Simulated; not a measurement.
# Ru6Lu2Br4, PBE: a self-consistent calculation at fixed positions

Program: an electronic-structure code (development build), plane waves with its own PAW datasets. The cell is disordered. It was generated, and needn't be a real material.

## Input

Lengths are in Å, energies in eV and positions fractional. Keys for the starting density, mixing and convergence are left out.

```yaml
crystal:
  lattice:
    - [6.841981, -0.847392, 0.271443]
    - [0.038228, 7.023311, 0.303845]
    - [0.209529, 1.542636, 6.077398]
  atoms:
    - { symbol: Ru, position: [0.133819, 0.942126, 0.004902] }
    - { symbol: Ru, position: [0.764545, 0.488052, 0.644671] }
    - { symbol: Ru, position: [0.130346, 0.938994, 0.540784] }
    - { symbol: Ru, position: [0.798508, 0.061588, 0.754889] }
    - { symbol: Ru, position: [0.806057, 0.625961, 0.038035] }
    - { symbol: Ru, position: [0.974174, 0.250054, 0.163765] }
    - { symbol: Lu, position: [0.304796, 0.391195, 0.754] }
    - { symbol: Lu, position: [0.497344, 0.238033, 0.264635] }
    - { symbol: Br, position: [0.523528, 0.808687, 0.627407] }
    - { symbol: Br, position: [0.80622, 0.856459, 0.324761] }
    - { symbol: Br, position: [0.471689, 0.686249, 0.252889] }
    - { symbol: Br, position: [0.098839, 0.608862, 0.364097] }
kpoints:
  mp_grid: { grid: [3, 3, 3], shift: [0.5, 0.0, 0.0] }
magnetization:
  spin_polarized: false
scf:
  occupations: { method: fermi_dirac }
  lower_state_search: "off"
hamiltonian:
  pseudopotentials: { kind: paw }
  xc: pbe
basis:
  ecutwfc: 420
```

## Result

- Free energy: -75855.0019 eV per cell, -6321.2502 eV per atom (its zero depends on the PAW datasets)
- Energy extrapolated to zero smearing: -75854.6304 eV per cell
- Valence electrons: 174
- k-points at the start of the run: 14
- Spin: not polarised

Electrons near each atom are the smooth valence density's integral over a sphere (radii in Å: Ru 1.40, Lu 1.40, Br 1.40). The spheres may overlap, only waves up to 11 Å⁻¹ are summed, and the values aren't ionic charges.

| Atom | Electrons |
|---|---|
| Ru 1 | 14.71 |
| Ru 2 | 14.70 |
| Ru 3 | 14.68 |
| Ru 4 | 14.59 |
| Ru 5 | 14.72 |
| Ru 6 | 14.64 |
| Lu 7 | 22.64 |
| Lu 8 | 22.59 |
| Br 9 | 6.15 |
| Br 10 | 6.25 |
| Br 11 | 6.20 |
| Br 12 | 6.18 |

Long-wave Fourier components of the smooth valence density, as its integral over the cell times exp(-iG·r), in electrons:

| h k l | d, Å | Re | Im |
|---|---|---|---|
| 1 0 0 | 6.832 | 9.10 | 2.77 |
| 0 1 0 | 6.673 | -1.34 | -18.3 |
| 0 0 1 | 5.990 | 1.60 | 2.36 |
| 0 1 1 | 5.301 | -5.65 | -10.9 |
| 1 -1 0 | 5.127 | 26.6 | -22.7 |
| 1 0 1 | 4.689 | 16.2 | 9.11 |
| 1 1 0 | 4.485 | 8.97 | 8.20 |
| 1 0 -1 | 4.339 | 7.63 | -1.86 |
| 1 -1 -1 | 4.265 | 27.9 | -13.6 |
| 1 1 1 | 4.116 | -9.69 | -1.88 |
| 0 1 -1 | 3.920 | 4.48 | 5.71 |
| 1 -1 1 | 3.607 | -12.6 | 16.0 |
| 2 0 0 | 3.416 | -9.99 | 8.43 |
| 0 2 1 | 3.367 | -30.1 | 37.2 |

This state isn't known to be the ground state.
